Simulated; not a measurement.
# Ba2MnTeO6, r2SCAN: a self-consistent calculation at fixed positions

Program: an electronic-structure code (development build), plane waves with its own PAW datasets. The cell matches entry 4003662 of the Crystallography Open Database, at 0.994 times its volume per atom.

## Input

Lengths are in Å, energies in eV and positions fractional. Keys for the starting density, mixing and convergence are left out.

```yaml
crystal:
  lattice:
    - [0.0, 4.09668528, 4.09668528]
    - [4.09668528, 0.0, 4.09668528]
    - [4.09668528, 4.09668528, 0.0]
  atoms:
    - { symbol: Ba, position: [0.25, 0.25, 0.25] }
    - { symbol: Ba, position: [0.75, 0.75, 0.75] }
    - { symbol: Mn, position: [0.0, 0.0, 0.0] }
    - { symbol: Te, position: [0.5, 0.5, 0.5] }
    - { symbol: O, position: [0.73535, 0.26465, 0.26465] }
    - { symbol: O, position: [0.26465, 0.73535, 0.26465] }
    - { symbol: O, position: [0.26465, 0.73535, 0.73535] }
    - { symbol: O, position: [0.73535, 0.26465, 0.73535] }
    - { symbol: O, position: [0.26465, 0.26465, 0.73535] }
    - { symbol: O, position: [0.73535, 0.73535, 0.26465] }
kpoints:
  mp_grid: { grid: [4, 4, 4], shift: [0.0, 0.0, 0.0] }
magnetization:
  spin_polarized: false
scf:
  occupations: { method: fermi_dirac, width: 0.039 }
  lower_state_search: "off"
hamiltonian:
  pseudopotentials: { kind: paw }
  xc: r2scan
basis:
  ecutwfc: 500
```

## Result

- Free energy: -26242.8883 eV per cell, -2624.2888 eV per atom (its zero depends on the PAW datasets)
- Energy extrapolated to zero smearing: -26242.8577 eV per cell
- Valence electrons: 87
- k-points at the start of the run: 8
- Spin: not polarised

Electrons near each atom are the smooth valence density's integral over a sphere (radii in Å: Ba 1.40, Mn 1.40, Te 1.40, O 0.95). The spheres may overlap, only waves up to 11 Å⁻¹ are summed, and the values aren't ionic charges.

| Atom | Electrons |
|---|---|
| Ba 1 | 7.38 |
| Ba 2 | 7.38 |
| Mn 3 | 14.25 |
| Te 4 | 15.32 |
| O 5 | 5.77 |
| O 6 | 5.77 |
| O 7 | 5.77 |
| O 8 | 5.77 |
| O 9 | 5.77 |
| O 10 | 5.77 |

Long-wave Fourier components of the smooth valence density, as its integral over the cell times exp(-iG·r), in electrons:

| h k l | d, Å | Re | Im |
|---|---|---|---|
| 0 0 1 | 4.730 | -2.57 | 0.00 |
| 0 1 0 | 4.730 | -2.57 | 0.00 |
| 1 0 0 | 4.730 | -2.57 | 0.00 |
| 1 1 1 | 4.730 | -2.57 | 0.00 |
| 0 1 1 | 4.097 | 23.1 | 0.00 |
| 1 0 1 | 4.097 | 23.1 | 0.00 |
| 1 1 0 | 4.097 | 23.1 | 0.00 |
| 0 1 -1 | 2.897 | 16.7 | 0.00 |
| 1 0 -1 | 2.897 | 16.7 | 0.00 |
| 1 1 2 | 2.897 | 16.7 | 0.00 |
| 1 2 1 | 2.897 | 16.7 | 0.00 |
| 1 -1 0 | 2.897 | 16.7 | 0.00 |
| 2 1 1 | 2.897 | 16.7 | 0.00 |
| 0 1 2 | 2.470 | 2.16 | 0.00 |

This state isn't known to be the ground state.
